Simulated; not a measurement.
# TlAlF4, PBE: a self-consistent calculation at fixed positions

Program: an electronic-structure code (development build), plane waves with its own PAW datasets. The cell is strained, with displaced atoms. It was generated, and needn't be a real material.

## Input

Lengths are in Å, energies in eV and positions fractional. Keys for the starting density, mixing and convergence are left out.

```yaml
crystal:
  lattice:
    - [3.569521, -0.018952, 0.009374]
    - [-0.018952, 3.525361, 0.019346]
    - [0.016476, 0.034002, 6.237808]
  atoms:
    - { symbol: Tl, position: [0.499917, 0.522773, 0.501023] }
    - { symbol: Al, position: [0.005562, 0.01346, 0.998154] }
    - { symbol: F, position: [0.508072, 0.990284, 0.011571] }
    - { symbol: F, position: [0.00492, 0.49695, 0.007738] }
    - { symbol: F, position: [0.98004, 0.99226, 0.26697] }
    - { symbol: F, position: [0.009289, 0.002417, 0.728784] }
kpoints:
  mp_grid: { grid: [5, 5, 3], shift: [0.5, 0.0, 0.5] }
magnetization:
  spin_polarized: false
scf:
  occupations: { method: fermi_dirac }
  lower_state_search: "off"
hamiltonian:
  pseudopotentials: { kind: paw }
  xc: pbe
basis:
  ecutwfc: 420
```

## Result

- Free energy: -15221.2259 eV per cell, -2536.8710 eV per atom (its zero depends on the PAW datasets)
- Energy extrapolated to zero smearing: -15221.2259 eV per cell
- Valence electrons: 44
- k-points at the start of the run: 38
- Spin: not polarised

Electrons near each atom are the smooth valence density's integral over a sphere (radii in Å: Tl 1.40, Al 1.40, F 0.96). The spheres may overlap, only waves up to 11 Å⁻¹ are summed, and the values aren't ionic charges.

| Atom | Electrons |
|---|---|
| Tl 1 | 11.11 |
| Al 2 | 6.03 |
| F 3 | 6.85 |
| F 4 | 6.87 |
| F 5 | 6.80 |
| F 6 | 6.79 |

Long-wave Fourier components of the smooth valence density, as its integral over the cell times exp(-iG·r), in electrons:

| h k l | d, Å | Re | Im |
|---|---|---|---|
| 0 0 1 | 6.237 | 2.73 | -0.76 |
| 1 0 0 | 3.569 | 4.53 | 0.48 |
| 0 1 0 | 3.525 | 4.65 | 1.50 |
| 0 0 2 | 3.119 | 7.89 | -1.74 |
| 1 0 1 | 3.105 | 7.36 | 0.17 |
| 1 0 -1 | 3.091 | 5.24 | -0.02 |
| 0 1 1 | 3.083 | 6.52 | -1.04 |
| 0 1 -1 | 3.054 | 5.71 | -0.63 |
| 1 -1 0 | 2.522 | 5.76 | 1.80 |
| 1 1 0 | 2.495 | 5.56 | -0.32 |
| 1 0 2 | 2.355 | -14.3 | -0.17 |
| 0 1 2 | 2.349 | -14.2 | 0.35 |
| 1 0 -2 | 2.342 | -13.9 | -0.28 |
| 1 -1 -1 | 2.341 | -16.0 | -0.54 |

This state isn't known to be the ground state.
